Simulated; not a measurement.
# Sn4Rb2, a composed functional: a self-consistent calculation at fixed positions

Program: an electronic-structure code (development build), plane waves with its own PAW datasets. The cell is a known structure type with other elements put in, at an estimated volume. It was generated, and needn't be a real material.

## Input

Lengths are in Å, energies in eV and positions fractional. Keys for the starting density, mixing and convergence are left out.

```yaml
crystal:
  lattice:
    - [4.510507, 0.0, 0.0]
    - [2.255254, -8.948542, 0.0]
    - [0.0, 0.0, -4.472429]
  atoms:
    - { symbol: Sn, position: [0.441, 0.118, 0.75] }
    - { symbol: Sn, position: [0.559, 0.882, 0.25] }
    - { symbol: Rb, position: [0.106, 0.788, 0.75] }
    - { symbol: Rb, position: [0.894, 0.212, 0.25] }
    - { symbol: Sn, position: [0.75, 0.5, 0.75] }
    - { symbol: Sn, position: [0.25, 0.5, 0.25] }
kpoints:
  mp_grid: { grid: [4, 2, 4], shift: [0.5, 0.5, 0.5] }
magnetization:
  spin_polarized: false
scf:
  occupations: { method: methfessel_paxton, width: 0.1187 }
  lower_state_search: "off"
hamiltonian:
  pseudopotentials: { kind: paw }
  xc: { exchange: { rpbe: 0.79, slater: 0.21 }, correlation: vwn5 }
basis:
  ecutwfc: 420
```

## Result

- Free energy: -30753.8472 eV per cell, -5125.6412 eV per atom (its zero depends on the PAW datasets)
- Energy extrapolated to zero smearing: -30753.8468 eV per cell
- Valence electrons: 74
- k-points at the start of the run: 8
- Spin: not polarised

Electrons near each atom are the smooth valence density's integral over a sphere (radii in Å: Sn 1.40, Rb 1.40). The spheres may overlap, only waves up to 11 Å⁻¹ are summed, and the values aren't ionic charges.

| Atom | Electrons |
|---|---|
| Sn 1 | 12.26 |
| Sn 2 | 12.26 |
| Rb 3 | 7.60 |
| Rb 4 | 7.60 |
| Sn 5 | 12.20 |
| Sn 6 | 12.20 |

Long-wave Fourier components of the smooth valence density, as its integral over the cell times exp(-iG·r), in electrons:

| h k l | d, Å | Re | Im |
|---|---|---|---|
| 0 1 0 | 8.948 | -2.97 | 0.00 |
| 0 2 0 | 4.474 | 12.3 | 0.00 |
| 1 1 0 | 4.374 | -10.3 | 0.00 |
| 1 0 0 | 4.374 | -10.3 | 0.00 |
| 0 1 1 | 4.001 | 2.76 | 0.00 |
| 0 1 -1 | 4.001 | -2.76 | 0.00 |
| 1 2 0 | 3.598 | -12.6 | 0.00 |
| 1 -1 0 | 3.598 | -12.6 | 0.00 |
| 0 2 1 | 3.163 | 12.8 | 0.00 |
| 0 2 -1 | 3.163 | -12.8 | 0.00 |
| 1 0 1 | 3.127 | -5.26 | 0.00 |
| 1 0 -1 | 3.127 | 5.26 | 0.00 |
| 1 1 1 | 3.127 | 5.26 | 0.00 |
| 1 1 -1 | 3.127 | -5.26 | 0.00 |

This state isn't known to be the ground state.
